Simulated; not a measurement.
# O6NiSr2Mo, PBE with on-site exact exchange: a self-consistent calculation at fixed positions

Program: an electronic-structure code (development build), plane waves with its own PAW datasets. The cell is strained, with displaced atoms. It was generated, and needn't be a real material.

## Input

Lengths are in Å, energies in eV and positions fractional. Keys for the starting density, mixing and convergence are left out.

```yaml
crystal:
  lattice:
    - [0.017571, 4.001732, 4.045154]
    - [4.039786, 0.007913, 4.054813]
    - [4.064153, 4.035758, -0.016454]
  atoms:
    - { symbol: O, position: [0.720192, 0.289775, 0.234676], spin: 0.0 }
    - { symbol: O, position: [0.266664, 0.690883, 0.2603], spin: 0.0 }
    - { symbol: O, position: [0.199313, 0.804659, 0.74752], spin: 0.0 }
    - { symbol: O, position: [0.673821, 0.282718, 0.755736], spin: 0.0 }
    - { symbol: O, position: [0.269622, 0.25407, 0.739792], spin: 0.0 }
    - { symbol: O, position: [0.767272, 0.749339, 0.200608], spin: 0.0 }
    - { symbol: Ni, position: [0.524412, 0.525467, 0.480108], spin: 2.0 }
    - { symbol: Sr, position: [0.215035, 0.269884, 0.275617], spin: 0.0 }
    - { symbol: Sr, position: [0.724287, 0.730967, 0.74603], spin: 0.0 }
    - { symbol: Mo, position: [0.035872, 0.041257, 0.944644], spin: 2.0 }
kpoints:
  mp_grid: { grid: [4, 4, 4], shift: [0.0, 0.0, 0.5] }
magnetization:
  spin_polarized: true
scf:
  occupations: { method: gaussian, width: 0.0184 }
hamiltonian:
  pseudopotentials: { kind: paw }
  xc: pbe
  hubbard:
    projectors: all-electron-ortho-atomic
    sites:
      - { species: Mo, l: d, exx: { coeff: 0.22 } }
      - { species: Ni, l: d, exx: { coeff: 0.32 } }
basis:
  ecutwfc: 420
```

## Result

- Free energy: -21274.4484 eV per cell, -2127.4448 eV per atom (its zero depends on the PAW datasets)
- Energy extrapolated to zero smearing: -21274.4484 eV per cell
- Valence electrons: 88
- k-points at the start of the run: 32
- Spin: collinear
- Total spin moment of the cell: about 2.0 μB

Electrons near each atom are the smooth valence density's integral over a sphere (radii in Å: O 0.95, Ni 1.38, Sr 1.40, Mo 1.40). The spheres may overlap, only waves up to 11 Å⁻¹ are summed, and the values aren't ionic charges. The spin moments are the program's own, from other spheres that don't overlap.

| Atom | Electrons | Spin moment, μB |
|---|---|---|
| O 1 | 5.62 | -0.01 |
| O 2 | 5.60 | -0.03 |
| O 3 | 5.75 | 0.00 |
| O 4 | 5.69 | -0.02 |
| O 5 | 5.73 | 0.02 |
| O 6 | 5.65 | 0.02 |
| Ni 7 | 18.32 | 1.58 |
| Sr 8 | 8.04 | 0.00 |
| Sr 9 | 8.03 | 0.00 |
| Mo 10 | 13.13 | 0.13 |

Long-wave Fourier components of the smooth valence density, as its integral over the cell times exp(-iG·r), in electrons:

| h k l | d, Å | Re | Im |
|---|---|---|---|
| 0 0 1 | 4.692 | -5.39 | 1.65 |
| 1 1 1 | 4.667 | -4.07 | 1.79 |
| 0 1 0 | 4.654 | -9.87 | -0.48 |
| 1 0 0 | 4.640 | -7.44 | 0.04 |
| 1 1 0 | 4.058 | 20.6 | -7.76 |
| 0 1 1 | 4.043 | 22.5 | 5.81 |
| 1 0 1 | 4.015 | 22.4 | 1.76 |
| 1 0 -1 | 2.866 | 18.3 | -2.34 |
| 1 1 2 | 2.864 | 19.2 | 1.10 |
| 0 1 -1 | 2.863 | 18.4 | -9.61 |
| 1 2 1 | 2.862 | 18.2 | -1.78 |
| 2 1 1 | 2.845 | 19.1 | -4.92 |
| 1 -1 0 | 2.834 | 22.4 | -4.25 |
| 1 1 -1 | 2.452 | -7.42 | 0.79 |

This state isn't known to be the ground state.
